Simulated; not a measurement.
# Pd2Mo, r2SCAN0: a self-consistent calculation at fixed positions

Program: an electronic-structure code (development build), plane waves with its own PAW datasets. The cell is a known structure type with other elements put in, then strained and with its atoms displaced. It was generated, and needn't be a real material.

## Input

Lengths are in Å, energies in eV and positions fractional. Keys for the starting density, mixing and convergence are left out.

```yaml
crystal:
  lattice:
    - [0.017938, 0.029409, 3.781454]
    - [2.673935, -0.006037, 0.012595]
    - [1.318942, 3.961468, -1.853452]
  atoms:
    - { symbol: Pd, position: [0.396871, 0.608402, 0.734086] }
    - { symbol: Pd, position: [0.630856, 0.318993, 0.341809] }
    - { symbol: Mo, position: [0.998866, 0.953, 0.992264] }
kpoints:
  mp_grid: { grid: [3, 4, 3], shift: [0, 0, 0] }
magnetization:
  spin_polarized: false
scf:
  occupations: { method: fermi_dirac }
hamiltonian:
  pseudopotentials: { kind: paw }
  xc: r2scan0
basis:
  ecutwfc: 500
```

## Result

The hybrid ran on the mesh above. Its free energy and density were then corrected to a 5×7×5 mesh, by adding the change that an r2SCAN run showed between the two meshes.

- Free energy: -18934.4577 eV per cell, -6311.4859 eV per atom (its zero depends on the PAW datasets)
- Valence electrons: 50
- k-points at the start of the run: 19
- Spin: not polarised

Electrons near each atom are the smooth valence density's integral over a sphere (radii in Å: Pd 1.40, Mo 1.40). The spheres may overlap, only waves up to 11 Å⁻¹ are summed, and the values aren't ionic charges.

| Atom | Electrons |
|---|---|
| Pd 1 | 18.04 |
| Pd 2 | 17.90 |
| Mo 3 | 13.01 |

Long-wave Fourier components of the smooth valence density, as its integral over the cell times exp(-iG·r), in electrons:

| h k l | d, Å | Re | Im |
|---|---|---|---|
| 0 0 1 | 3.979 | 0.78 | 2.65 |
| 1 0 0 | 3.436 | -10.3 | 1.73 |
| 1 0 -1 | 3.395 | -1.10 | -1.87 |
| 0 1 0 | 2.538 | -6.05 | -0.99 |
| 0 1 1 | 2.531 | -4.99 | 2.23 |
| 1 1 0 | 2.193 | 21.1 | 3.80 |
| 1 0 1 | 2.188 | 19.0 | -4.43 |
| 1 -1 -1 | 2.173 | 20.6 | -2.83 |
| 1 0 -2 | 2.156 | 20.2 | 5.81 |
| 0 0 2 | 1.989 | -5.86 | 5.75 |
| 1 1 1 | 1.925 | 1.43 | 1.59 |
| 1 -1 0 | 1.918 | 2.77 | -0.78 |
| 1 1 -1 | 1.916 | -2.50 | -1.54 |
| 1 -1 -2 | 1.897 | -4.05 | -2.71 |

This state isn't known to be the ground state.
